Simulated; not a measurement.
# SbPdTb, PBE0: a self-consistent calculation at fixed positions

Program: an electronic-structure code (development build), plane waves with its own PAW datasets. The cell is a known structure type with other elements put in, at an estimated volume. It was generated, and needn't be a real material.

## Input

Lengths are in Å, energies in eV and positions fractional. Keys for the starting density, mixing and convergence are left out.

```yaml
crystal:
  lattice:
    - [0.0, 3.25005, 3.25005]
    - [3.25005, 0.0, 3.25005]
    - [3.25005, 3.25005, 0.0]
  atoms:
    - { symbol: Sb, position: [0.0, 0.0, 0.0] }
    - { symbol: Pd, position: [0.25, 0.25, 0.25] }
    - { symbol: Tb, position: [0.5, 0.5, 0.5] }
kpoints:
  mp_grid: { grid: [3, 3, 3], shift: [0, 0, 0] }
magnetization:
  spin_polarized: false
scf:
  occupations: { method: fermi_dirac }
hamiltonian:
  pseudopotentials: { kind: paw }
  xc: pbe0
basis:
  ecutwfc: 420
```

## Result

The hybrid ran on the mesh above. Its free energy and density were then corrected to a 5×5×5 mesh, by adding the change that a PBE run showed between the two meshes.

- Free energy: -23403.1412 eV per cell, -7801.0471 eV per atom (its zero depends on the PAW datasets)
- Valence electrons: 52
- Spin: not polarised

Electrons near each atom are the smooth valence density's integral over a sphere (radii in Å: Sb 1.40, Pd 1.40, Tb 1.40). The spheres may overlap, only waves up to 11 Å⁻¹ are summed, and the values aren't ionic charges.

| Atom | Electrons |
|---|---|
| Sb 1 | 13.24 |
| Pd 2 | 17.58 |
| Tb 3 | 16.76 |

Long-wave Fourier components of the smooth valence density, as the integral over the cell of the density times exp(-iG·r), in electrons:

| h k l | d, Å | Re | Im |
|---|---|---|---|
| 0 0 1 | 3.753 | -2.86 | -13.6 |
| 0 1 0 | 3.753 | -2.86 | -13.6 |
| 1 0 0 | 3.753 | -2.86 | -13.6 |
| 1 1 1 | 3.753 | -2.86 | 13.6 |
| 0 1 1 | 3.250 | 9.24 | 0.00 |
| 1 0 1 | 3.250 | 9.24 | 0.00 |
| 1 1 0 | 3.250 | 9.24 | 0.00 |
| 0 1 -1 | 2.298 | 24.7 | 0.00 |
| 1 0 -1 | 2.298 | 24.7 | 0.00 |
| 1 1 2 | 2.298 | 24.7 | 0.00 |
| 1 -1 0 | 2.298 | 24.7 | 0.00 |
| 1 2 1 | 2.298 | 24.7 | 0.00 |
| 2 1 1 | 2.298 | 24.7 | 0.00 |
| 0 1 2 | 1.960 | -1.72 | 7.08 |

A later search on this cell and these settings reached a lower state, so the state above isn't the ground state. Spin polarisation was switched off, and a magnetic state may lie much lower.
